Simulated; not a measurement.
# RuCu3N2Na2Te2, r2SCAN +U: a self-consistent calculation at fixed positions

Program: an electronic-structure code (development build), plane waves with its own PAW datasets. The cell is a stack of two films. It was generated, and needn't be a real material.

## Input

Lengths are in Å, energies in eV and positions fractional. Keys for the starting density, mixing and convergence are left out.

```yaml
crystal:
  lattice:
    - [6.749275, 0.136246, -0.049131]
    - [-0.485996, -3.647979, 0.044201]
    - [-0.058278, -0.087188, 7.760495]
  atoms:
    - { symbol: Ru, position: [0.521812, 0.345331, 0.033025], spin: 2.0 }
    - { symbol: Cu, position: [0.983097, 0.110312, 0.17372], spin: 1.0 }
    - { symbol: "N", position: [0.302301, 0.253215, 0.194618] }
    - { symbol: "N", position: [0.645008, 0.918899, 0.158315] }
    - { symbol: Cu, position: [0.937569, 0.395489, 0.794431], spin: 1.0 }
    - { symbol: Cu, position: [0.942477, 0.852746, 0.450629], spin: 1.0 }
    - { symbol: Na, position: [0.604377, 0.357575, 0.442943] }
    - { symbol: Na, position: [0.270456, 0.872028, 0.792481] }
    - { symbol: Te, position: [0.161622, 0.382795, 0.430857] }
    - { symbol: Te, position: [0.699081, 0.856165, 0.793633] }
kpoints:
  mp_grid: { grid: [3, 5, 3], shift: [0.5, 0.5, 0.0] }
magnetization:
  spin_polarized: true
scf:
  occupations: { method: fermi_dirac }
hamiltonian:
  pseudopotentials: { kind: paw }
  xc: r2scan
  hubbard:
    projectors: all-electron-ortho-atomic
    sites:
      - { species: Cu, l: d, u_eff: 4.66 }
      - { species: Ru, l: d, u_eff: 1.14 }
basis:
  ecutwfc: 500
```

## Result

- Free energy: -43512.0619 eV per cell, -4351.2062 eV per atom (its zero depends on the PAW datasets)
- Energy extrapolated to zero smearing: -43512.0068 eV per cell
- Valence electrons: 133
- k-points at the start of the run: 23
- Spin: collinear
- Total spin moment of the cell: about 0.9 μB

Electrons near each atom are the smooth valence density's integral over a sphere (radii in Å: Ru 1.40, Cu 1.40, N 1.02, Na 1.40, Te 1.40). The spheres may overlap, only waves up to 11 Å⁻¹ are summed, and the values aren't ionic charges. The spin moments are the program's own, from other spheres that don't overlap.

| Atom | Electrons | Spin moment, μB |
|---|---|---|
| Ru 1 | 15.08 | 0.80 |
| Cu 2 | 18.50 | 0.00 |
| N 3 | 4.71 | 0.08 |
| N 4 | 4.52 | -0.27 |
| Cu 5 | 18.60 | -0.01 |
| Cu 6 | 18.84 | 0.00 |
| Na 7 | 8.27 | 0.00 |
| Na 8 | 8.35 | -0.01 |
| Te 9 | 14.37 | -0.01 |
| Te 10 | 14.27 | -0.02 |

Long-wave Fourier components of the smooth valence density, as its integral over the cell times exp(-iG·r), in electrons:

| h k l | d, Å | Re | Im |
|---|---|---|---|
| 0 0 1 | 7.758 | -0.24 | -2.67 |
| 1 0 0 | 6.672 | 27.9 | 14.5 |
| 1 0 -1 | 5.088 | -8.79 | 9.94 |
| 1 0 1 | 5.030 | -30.2 | 1.83 |
| 0 0 2 | 3.879 | -7.15 | 16.8 |
| 0 1 0 | 3.637 | 5.34 | -17.4 |
| 1 -1 0 | 3.419 | 18.8 | 7.61 |
| 1 0 -2 | 3.370 | -12.2 | -12.5 |
| 1 0 2 | 3.337 | -15.4 | 5.03 |
| 2 0 0 | 3.336 | 25.8 | -0.18 |
| 0 1 1 | 3.321 | -13.7 | -23.5 |
| 0 1 -1 | 3.265 | 19.7 | -1.74 |
| 1 -1 -1 | 3.160 | -8.66 | 36.4 |
| 1 -1 1 | 3.098 | -6.52 | -25.9 |

This state isn't known to be the ground state.
